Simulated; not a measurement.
# Ba6N4Ge4, r2SCAN: a self-consistent calculation at fixed positions

Program: an electronic-structure code (development build), plane waves with its own PAW datasets. The cell is disordered. It was generated, and needn't be a real material.

## Input

Lengths are in Å, energies in eV and positions fractional. Keys for the starting density, mixing and convergence are left out.

```yaml
crystal:
  lattice:
    - [7.285454, -0.420739, 0.723065]
    - [-0.51615, 7.061301, -0.373149]
    - [-1.36162, 0.409535, 7.333102]
  atoms:
    - { symbol: Ba, position: [0.182964, 0.841124, 0.86872] }
    - { symbol: Ba, position: [0.73789, 0.401417, 0.641124] }
    - { symbol: "N", position: [0.681064, 0.783548, 0.706372] }
    - { symbol: "N", position: [0.578527, 0.025454, 0.512325] }
    - { symbol: "N", position: [0.818754, 0.696972, 0.942847] }
    - { symbol: "N", position: [0.93644, 0.93498, 0.109834] }
    - { symbol: Ge, position: [0.070908, 0.242563, 0.851048] }
    - { symbol: Ge, position: [0.4976, 0.694228, 0.457319] }
    - { symbol: Ge, position: [0.339696, 0.506823, 0.703735] }
    - { symbol: Ge, position: [0.609424, 0.896545, 0.966308] }
    - { symbol: Ba, position: [0.369729, 0.451223, 0.114667] }
    - { symbol: Ba, position: [0.799668, 0.282391, 0.12398] }
    - { symbol: Ba, position: [0.068945, 0.681087, 0.369865] }
    - { symbol: Ba, position: [0.148794, 0.176703, 0.469595] }
kpoints:
  mp_grid: { grid: [3, 3, 3], shift: [0.0, 0.0, 0.5] }
magnetization:
  spin_polarized: false
scf:
  occupations: { method: fermi_dirac, width: 0.0162 }
  lower_state_search: "off"
hamiltonian:
  pseudopotentials: { kind: paw }
  xc: r2scan
basis:
  ecutwfc: 500
```

## Result

- Free energy: -54528.2505 eV per cell, -3894.8750 eV per atom (its zero depends on the PAW datasets)
- Energy extrapolated to zero smearing: -54528.2465 eV per cell
- Valence electrons: 136
- k-points at the start of the run: 14
- Spin: not polarised

Electrons near each atom are the smooth valence density's integral over a sphere (radii in Å: Ba 1.40, N 1.02, Ge 1.40). The spheres may overlap, only waves up to 11 Å⁻¹ are summed, and the values aren't ionic charges.

| Atom | Electrons |
|---|---|
| Ba 1 | 7.46 |
| Ba 2 | 7.44 |
| N 3 | 4.43 |
| N 4 | 4.33 |
| N 5 | 4.43 |
| N 6 | 4.44 |
| Ge 7 | 12.95 |
| Ge 8 | 12.84 |
| Ge 9 | 13.02 |
| Ge 10 | 12.64 |
| Ba 11 | 7.48 |
| Ba 12 | 7.48 |
| Ba 13 | 7.45 |
| Ba 14 | 7.46 |

Long-wave Fourier components of the smooth valence density, as the integral over the cell of the density times exp(-iG·r), in electrons:

| h k l | d, Å | Re | Im |
|---|---|---|---|
| 0 0 1 | 7.441 | 5.04 | 19.8 |
| 1 0 0 | 7.240 | -6.36 | -3.20 |
| 0 1 0 | 7.025 | -9.07 | 9.67 |
| 1 0 -1 | 5.428 | 7.08 | 11.4 |
| 1 -1 0 | 5.417 | 13.8 | 35.7 |
| 0 1 1 | 5.120 | 16.3 | -9.58 |
| 0 1 -1 | 5.097 | 10.6 | 0.55 |
| 1 0 1 | 4.979 | 18.7 | 6.87 |
| 1 1 0 | 4.735 | 0.78 | -8.92 |
| 1 -1 -1 | 4.528 | 13.2 | -5.17 |
| 1 -1 1 | 4.244 | -10.1 | 10.4 |
| 1 1 -1 | 4.095 | -14.7 | 12.4 |
| 1 1 1 | 3.902 | -1.27 | 0.53 |
| 0 0 2 | 3.720 | 14.3 | 7.62 |

This state isn't known to be the ground state.
